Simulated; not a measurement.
# OK2, a composed functional: a self-consistent calculation at fixed positions

Program: an electronic-structure code (development build), plane waves with its own PAW datasets. The cell is a known structure type with other elements put in, at an estimated volume. It was generated, and needn't be a real material.

## Input

Lengths are in Å, energies in eV and positions fractional. Keys for the starting density, mixing and convergence are left out.

```yaml
crystal:
  lattice:
    - [0.0, 3.294273, 3.294273]
    - [3.294273, 0.0, 3.294273]
    - [3.294273, 3.294273, 0.0]
  atoms:
    - { symbol: O, position: [0.0, 0.0, 0.0] }
    - { symbol: K, position: [0.25, 0.25, 0.25] }
    - { symbol: K, position: [0.75, 0.75, 0.75] }
kpoints:
  mp_grid: { grid: [3, 3, 3], shift: [0, 0, 0] }
magnetization:
  spin_polarized: false
scf:
  occupations: { method: fermi_dirac }
hamiltonian:
  pseudopotentials: { kind: paw }
  xc:
    exchange: pbe
    correlation: pbe
    exx: { coeff: 0.377, omega: 0.334 }
basis:
  ecutwfc: 420
```

## Result

The hybrid ran on the mesh above. Its free energy and density were then corrected to a 5×5×5 mesh, by adding the change that a PBE run showed between the two meshes.

- Free energy: -3645.4097 eV per cell, -1215.1366 eV per atom (its zero depends on the PAW datasets)
- Valence electrons: 24
- k-points at the start of the run: 4
- Spin: not polarised

Electrons near each atom are the smooth valence density's integral over a sphere (radii in Å: O 0.95, K 1.40). The spheres may overlap, only waves up to 11 Å⁻¹ are summed, and the values aren't ionic charges.

| Atom | Electrons |
|---|---|
| O 1 | 5.55 |
| K 2 | 7.87 |
| K 3 | 7.87 |

Long-wave Fourier components of the smooth valence density, as its integral over the cell times exp(-iG·r), in electrons:

| h k l | d, Å | Re | Im |
|---|---|---|---|
| 0 0 1 | 3.804 | 5.48 | 0.00 |
| 0 1 0 | 3.804 | 5.48 | 0.00 |
| 1 0 0 | 3.804 | 5.48 | 0.00 |
| 1 1 1 | 3.804 | 5.48 | 0.00 |
| 0 1 1 | 3.294 | -6.02 | 0.00 |
| 1 0 1 | 3.294 | -6.02 | 0.00 |
| 1 1 0 | 3.294 | -6.02 | 0.00 |
| 1 2 1 | 2.329 | 11.2 | 0.00 |
| 2 1 1 | 2.329 | 11.2 | 0.00 |
| 0 1 -1 | 2.329 | 11.2 | 0.00 |
| 1 0 -1 | 2.329 | 11.2 | 0.00 |
| 1 1 2 | 2.329 | 11.2 | 0.00 |
| 1 -1 0 | 2.329 | 11.2 | 0.00 |
| 0 1 2 | 1.986 | 2.86 | 0.00 |

This state isn't known to be the ground state.
